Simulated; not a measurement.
# RhHoC2, revPBE: a self-consistent calculation at fixed positions

Program: an electronic-structure code (development build), plane waves with its own PAW datasets. The cell is a known structure type with other elements put in, at an estimated volume. It was generated, and needn't be a real material.

## Input

Lengths are in Å, energies in eV and positions fractional. Keys for the starting density, mixing and convergence are left out.

```yaml
crystal:
  lattice:
    - [-3.577818, 0.0, 0.0]
    - [0.0, -2.273384, 3.047733]
    - [0.0, 2.273384, 3.047733]
  atoms:
    - { symbol: Rh, position: [0.5, 0.612, 0.612] }
    - { symbol: Ho, position: [0.0, 0.0, 0.0] }
    - { symbol: C, position: [0.5, 0.149, 0.455] }
    - { symbol: C, position: [0.5, 0.455, 0.149] }
kpoints:
  mp_grid: { grid: [5, 5, 5], shift: [0.5, 0.0, 0.0] }
magnetization:
  spin_polarized: false
scf:
  occupations: { method: cold, width: 0.0555 }
  lower_state_search: "off"
hamiltonian:
  pseudopotentials: { kind: paw }
  xc: revpbe
basis:
  ecutwfc: 420
```

## Result

- Free energy: -18237.1874 eV per cell, -4559.2968 eV per atom (its zero depends on the PAW datasets)
- Energy extrapolated to zero smearing: -18237.1945 eV per cell
- Valence electrons: 46
- k-points at the start of the run: 27
- Spin: not polarised

Electrons near each atom are the smooth valence density's integral over a sphere (radii in Å: Rh 1.40, Ho 1.40, C 1.06). The spheres may overlap, only waves up to 11 Å⁻¹ are summed, and the values aren't ionic charges.

| Atom | Electrons |
|---|---|
| Rh 1 | 17.12 |
| Ho 2 | 19.10 |
| C 3 | 4.35 |
| C 4 | 4.35 |

Long-wave Fourier components of the smooth valence density, as its integral over the cell times exp(-iG·r), in electrons:

| h k l | d, Å | Re | Im |
|---|---|---|---|
| 0 1 0 | 3.644 | 4.91 | 5.00 |
| 0 0 1 | 3.644 | 4.91 | 5.00 |
| 1 0 0 | 3.578 | -2.48 | 0.00 |
| 0 1 1 | 3.048 | 11.7 | -7.85 |
| 1 0 1 | 2.553 | 19.7 | -3.83 |
| 1 0 -1 | 2.553 | 19.7 | 3.83 |
| 1 1 0 | 2.553 | 19.7 | -3.83 |
| 1 -1 0 | 2.553 | 19.7 | 3.83 |
| 1 1 1 | 2.320 | 12.3 | 6.05 |
| 1 -1 -1 | 2.320 | 12.3 | -6.05 |
| 0 1 -1 | 2.273 | 17.6 | 0.00 |
| 1 1 -1 | 1.919 | 3.54 | 0.00 |
| 1 -1 1 | 1.919 | 3.54 | 0.00 |
| 0 1 2 | 1.855 | 12.5 | 5.70 |

This state isn't known to be the ground state.
